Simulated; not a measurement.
# F6LiYRb2, PBE: a self-consistent calculation at fixed positions

Program: an electronic-structure code (development build), plane waves with its own PAW datasets. The cell is a known structure type with other elements put in, at an estimated volume. It was generated, and needn't be a real material.

## Input

Lengths are in Å, energies in eV and positions fractional. Keys for the starting density, mixing and convergence are left out.

```yaml
crystal:
  lattice:
    - [0.0, 4.423982, 4.423982]
    - [4.423982, 0.0, 4.423982]
    - [4.423982, 4.423982, 0.0]
  atoms:
    - { symbol: F, position: [0.756, 0.244, 0.244] }
    - { symbol: F, position: [0.244, 0.756, 0.244] }
    - { symbol: F, position: [0.244, 0.756, 0.756] }
    - { symbol: F, position: [0.756, 0.244, 0.756] }
    - { symbol: F, position: [0.244, 0.244, 0.756] }
    - { symbol: F, position: [0.756, 0.756, 0.244] }
    - { symbol: Li, position: [0.5, 0.5, 0.5] }
    - { symbol: "Y", position: [0.0, 0.0, 0.0] }
    - { symbol: Rb, position: [0.25, 0.25, 0.25] }
    - { symbol: Rb, position: [0.75, 0.75, 0.75] }
kpoints:
  mp_grid: { grid: [4, 4, 4], shift: [0.0, 0.0, 0.0] }
magnetization:
  spin_polarized: false
scf:
  occupations: { method: fermi_dirac }
  lower_state_search: "off"
hamiltonian:
  pseudopotentials: { kind: paw }
  xc: pbe
basis:
  ecutwfc: 420
```

## Result

- Free energy: -15454.8563 eV per cell, -1545.4856 eV per atom (its zero depends on the PAW datasets)
- Energy extrapolated to zero smearing: -15454.8563 eV per cell
- Valence electrons: 74
- k-points at the start of the run: 8
- Spin: not polarised

Electrons near each atom are the smooth valence density's integral over a sphere (radii in Å: F 0.96, Li 1.40, Y 1.40, Rb 1.40). The spheres may overlap, only waves up to 11 Å⁻¹ are summed, and the values aren't ionic charges.

| Atom | Electrons |
|---|---|
| F 1 | 6.71 |
| F 2 | 6.71 |
| F 3 | 6.71 |
| F 4 | 6.71 |
| F 5 | 6.71 |
| F 6 | 6.71 |
| Li 7 | 2.54 |
| Y 8 | 9.16 |
| Rb 9 | 7.45 |
| Rb 10 | 7.45 |

Long-wave Fourier components of the smooth valence density, as its integral over the cell times exp(-iG·r), in electrons:

| h k l | d, Å | Re | Im |
|---|---|---|---|
| 0 0 1 | 5.108 | 7.14 | 0.00 |
| 0 1 0 | 5.108 | 7.14 | 0.00 |
| 1 0 0 | 5.108 | 7.14 | 0.00 |
| 1 1 1 | 5.108 | 7.14 | 0.00 |
| 0 1 1 | 4.424 | 10.3 | 0.00 |
| 1 0 1 | 4.424 | 10.3 | 0.00 |
| 1 1 0 | 4.424 | 10.3 | 0.00 |
| 0 1 -1 | 3.128 | 4.89 | 0.00 |
| 1 0 -1 | 3.128 | 4.89 | 0.00 |
| 1 1 2 | 3.128 | 4.89 | 0.00 |
| 1 2 1 | 3.128 | 4.89 | 0.00 |
| 1 -1 0 | 3.128 | 4.89 | 0.00 |
| 2 1 1 | 3.128 | 4.89 | 0.00 |
| 1 -1 1 | 2.668 | 2.52 | 0.00 |

This state isn't known to be the ground state.
